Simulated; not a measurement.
# NaScTe2, HSE06: a self-consistent calculation at fixed positions

Program: an electronic-structure code (development build), plane waves with its own PAW datasets. The cell is strained, with displaced atoms. It was generated, and needn't be a real material.

## Input

Lengths are in Å, energies in eV and positions fractional. Keys for the starting density, mixing and convergence are left out.

```yaml
crystal:
  lattice:
    - [4.152842, -0.132429, -0.031745]
    - [-2.191107, 3.65667, 0.060076]
    - [-2.171131, 1.35385, 7.277598]
  atoms:
    - { symbol: Na, position: [0.892668, 0.972404, 0.978833] }
    - { symbol: Sc, position: [0.528402, 0.537385, 0.476683] }
    - { symbol: Te, position: [0.173325, 0.772519, 0.699077] }
    - { symbol: Te, position: [0.763843, 0.220405, 0.24] }
kpoints:
  mp_grid: { grid: [3, 3, 2], shift: [0, 0, 0] }
magnetization:
  spin_polarized: false
scf:
  occupations: { method: fermi_dirac }
hamiltonian:
  pseudopotentials: { kind: paw }
  xc: hse06
basis:
  ecutwfc: 420
```

## Result

The hybrid ran on the mesh above. Its free energy and density were then corrected to a 5×5×3 mesh, by adding the change that a PBE run showed between the two meshes.

- Free energy: -17596.0674 eV per cell, -4399.0169 eV per atom (its zero depends on the PAW datasets)
- Valence electrons: 52
- k-points at the start of the run: 10
- Spin: not polarised

Electrons near each atom are the smooth valence density's integral over a sphere (radii in Å: Na 1.40, Sc 1.40, Te 1.40). The spheres may overlap, only waves up to 11 Å⁻¹ are summed, and the values aren't ionic charges.

| Atom | Electrons |
|---|---|
| Na 1 | 8.31 |
| Sc 2 | 9.48 |
| Te 3 | 14.33 |
| Te 4 | 14.29 |

Long-wave Fourier components of the smooth valence density, as its integral over the cell times exp(-iG·r), in electrons:

| h k l | d, Å | Re | Im |
|---|---|---|---|
| 0 0 1 | 7.245 | -4.95 | -1.03 |
| 1 -1 -1 | 3.655 | -7.50 | 3.35 |
| 0 0 2 | 3.622 | -5.95 | -3.99 |
| 0 1 0 | 3.523 | 3.63 | 2.95 |
| 1 -1 0 | 3.469 | -5.76 | 0.43 |
| 1 0 0 | 3.450 | 4.49 | 6.80 |
| 0 1 1 | 3.429 | -7.07 | -3.00 |
| 1 0 -1 | 3.327 | -8.02 | 1.27 |
| 1 -1 -2 | 3.090 | 31.4 | -3.86 |
| 0 1 -1 | 2.959 | 29.8 | -5.01 |
| 1 0 1 | 2.939 | 26.2 | 11.0 |
| 0 1 2 | 2.799 | 1.51 | 3.10 |
| 1 -1 1 | 2.780 | 8.47 | 6.10 |
| 1 0 -2 | 2.724 | 0.30 | 5.30 |

This state isn't known to be the ground state.
